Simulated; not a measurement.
# YC, PBE: a self-consistent calculation at fixed positions

Program: an electronic-structure code (development build), plane waves with its own PAW datasets. The cell is a known structure type with other elements put in, then strained and with its atoms displaced. It was generated, and needn't be a real material.

## Input

Lengths are in Å, energies in eV and positions fractional. Keys for the starting density, mixing and convergence are left out.

```yaml
crystal:
  lattice:
    - [0.005083, 2.3674, 2.34282]
    - [2.397021, -0.016792, 2.364695]
    - [2.396747, 2.389001, -0.016518]
  atoms:
    - { symbol: "Y", position: [0.986976, 0.987378, 0.982627] }
    - { symbol: C, position: [0.509707, 0.528247, 0.485226] }
kpoints:
  mp_grid: { grid: [7, 6, 6], shift: [0.5, 0.0, 0.0] }
magnetization:
  spin_polarized: false
scf:
  occupations: { method: methfessel_paxton, width: 0.0685 }
  lower_state_search: "off"
hamiltonian:
  pseudopotentials: { kind: paw }
  xc: pbe
basis:
  ecutwfc: 420
```

## Result

- Free energy: -4098.8737 eV per cell, -2049.4369 eV per atom (its zero depends on the PAW datasets)
- Energy extrapolated to zero smearing: -4098.8737 eV per cell
- Valence electrons: 15
- k-points at the start of the run: 128
- Spin: not polarised

Electrons near each atom are the smooth valence density's integral over a sphere (radii in Å: Y 1.40, C 1.06). The spheres may overlap, only waves up to 11 Å⁻¹ are summed, and the values aren't ionic charges.

| Atom | Electrons |
|---|---|
| Y 1 | 9.41 |
| C 2 | 3.77 |

Long-wave Fourier components of the smooth valence density, as its integral over the cell times exp(-iG·r), in electrons:

| h k l | d, Å | Re | Im |
|---|---|---|---|
| 0 1 0 | 2.764 | 2.65 | 0.79 |
| 0 0 1 | 2.764 | 2.61 | 0.32 |
| 1 1 1 | 2.738 | 2.46 | 1.62 |
| 1 0 0 | 2.730 | 2.57 | 0.53 |
| 0 1 1 | 2.394 | 5.65 | 0.56 |
| 1 0 1 | 2.386 | 5.62 | 0.78 |
| 1 1 0 | 2.362 | 5.50 | 0.15 |
| 0 1 -1 | 1.692 | 2.54 | -0.25 |
| 1 1 2 | 1.692 | 2.43 | 0.65 |
| 1 -1 0 | 1.688 | 2.56 | 0.09 |
| 1 2 1 | 1.683 | 2.37 | 0.39 |
| 1 0 -1 | 1.679 | 2.51 | -0.16 |
| 2 1 1 | 1.665 | 2.32 | 0.46 |
| 1 0 2 | 1.445 | 0.69 | 0.29 |

This state isn't known to be the ground state.
